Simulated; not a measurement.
# V4C4O12, PBE: a self-consistent calculation at fixed positions

Program: an electronic-structure code (development build), plane waves with its own PAW datasets. The cell is a known structure type with other elements put in, at an estimated volume. It was generated, and needn't be a real material.

## Input

Lengths are in Å, energies in eV and positions fractional. Keys for the starting density, mixing and convergence are left out.

```yaml
crystal:
  lattice:
    - [4.56780944, 0.0, 0.0]
    - [-2.28390472, 3.95584519, 0.0]
    - [-4.56780944, 2.6372308, 8.95569851]
  atoms:
    - { symbol: V, position: [0.0, 0.0, 0.0], spin: 2.0 }
    - { symbol: V, position: [0.0, 0.0, 0.5], spin: -2.0 }
    - { symbol: V, position: [0.5, 0.5, 0.25], spin: 2.0 }
    - { symbol: V, position: [0.5, 0.5, 0.75], spin: -2.0 }
    - { symbol: C, position: [0.25, 0.75, 0.375] }
    - { symbol: C, position: [0.25, 0.75, 0.875] }
    - { symbol: C, position: [0.75, 0.25, 0.125] }
    - { symbol: C, position: [0.75, 0.25, 0.625] }
    - { symbol: O, position: [0.5311, 0.75, 0.375] }
    - { symbol: O, position: [0.5311, 0.75, 0.875] }
    - { symbol: O, position: [0.25, 0.0311, 0.375] }
    - { symbol: O, position: [0.25, 0.0311, 0.875] }
    - { symbol: O, position: [0.9689, 0.4689, 0.375] }
    - { symbol: O, position: [0.9689, 0.4689, 0.875] }
    - { symbol: O, position: [0.4689, 0.25, 0.125] }
    - { symbol: O, position: [0.4689, 0.25, 0.625] }
    - { symbol: O, position: [0.75, 0.9689, 0.125] }
    - { symbol: O, position: [0.75, 0.9689, 0.625] }
    - { symbol: O, position: [0.0311, 0.5311, 0.125] }
    - { symbol: O, position: [0.0311, 0.5311, 0.625] }
kpoints:
  mp_grid: { grid: [5, 5, 2], shift: [0.5, 0.5, 0.0] }
magnetization:
  spin_polarized: true
scf:
  occupations: { method: fermi_dirac }
hamiltonian:
  pseudopotentials: { kind: paw }
  xc: pbe
basis:
  ecutwfc: 420
```

## Result

- Free energy: -19460.3838 eV per cell, -973.0192 eV per atom (its zero depends on the PAW datasets)
- Energy extrapolated to zero smearing: -19460.3595 eV per cell
- Valence electrons: 140
- k-points at the start of the run: 18
- Spin: collinear
- Total spin moment of the cell: about 0.0 μB

Electrons near each atom are the smooth valence density's integral over a sphere (radii in Å: V 1.40, C 1.06, O 0.95). The spheres may overlap, only waves up to 11 Å⁻¹ are summed, and the values aren't ionic charges. The spin moments are the program's own, from other spheres that don't overlap.

| Atom | Electrons | Spin moment, μB |
|---|---|---|
| V 1 | 13.04 | 1.94 |
| V 2 | 13.04 | -1.94 |
| V 3 | 13.04 | 1.94 |
| V 4 | 13.04 | -1.94 |
| C 5 | 6.03 | 0.00 |
| C 6 | 6.03 | 0.00 |
| C 7 | 6.03 | 0.07 |
| C 8 | 6.03 | -0.07 |
| O 9 | 6.07 | 0.00 |
| O 10 | 6.07 | 0.00 |
| O 11 | 6.07 | 0.00 |
| O 12 | 6.07 | 0.00 |
| O 13 | 6.07 | 0.00 |
| O 14 | 6.07 | 0.00 |
| O 15 | 6.07 | 0.00 |
| O 16 | 6.07 | 0.00 |
| O 17 | 6.07 | 0.00 |
| O 18 | 6.07 | 0.00 |
| O 19 | 6.07 | 0.00 |
| O 20 | 6.07 | 0.00 |

Long-wave Fourier components of the smooth valence density, as its integral over the cell times exp(-iG·r), in electrons:

| h k l | d, Å | Re | Im |
|---|---|---|---|
| 1 0 -2 | 3.409 | 15.6 | 0.00 |
| 0 1 2 | 3.409 | 15.6 | 0.00 |
| 1 -1 0 | 3.409 | 15.6 | 0.00 |
| 0 1 -2 | 2.560 | 46.2 | 0.00 |
| 1 0 2 | 2.560 | 46.2 | 0.00 |
| 1 -1 -4 | 2.560 | 46.2 | 0.00 |
| 2 -1 -2 | 2.284 | 13.7 | -0.01 |
| 1 1 0 | 2.284 | 13.7 | 0.01 |
| 1 -2 -2 | 2.284 | 13.7 | 0.01 |
| 0 0 4 | 2.239 | -20.9 | 0.00 |
| 2 -1 -4 | 2.034 | 29.3 | 0.01 |
| 1 1 2 | 2.034 | 29.3 | -0.01 |
| 1 1 -2 | 2.034 | -29.3 | 0.01 |
| 1 -2 0 | 2.034 | 29.3 | -0.01 |

This state isn't known to be the ground state.
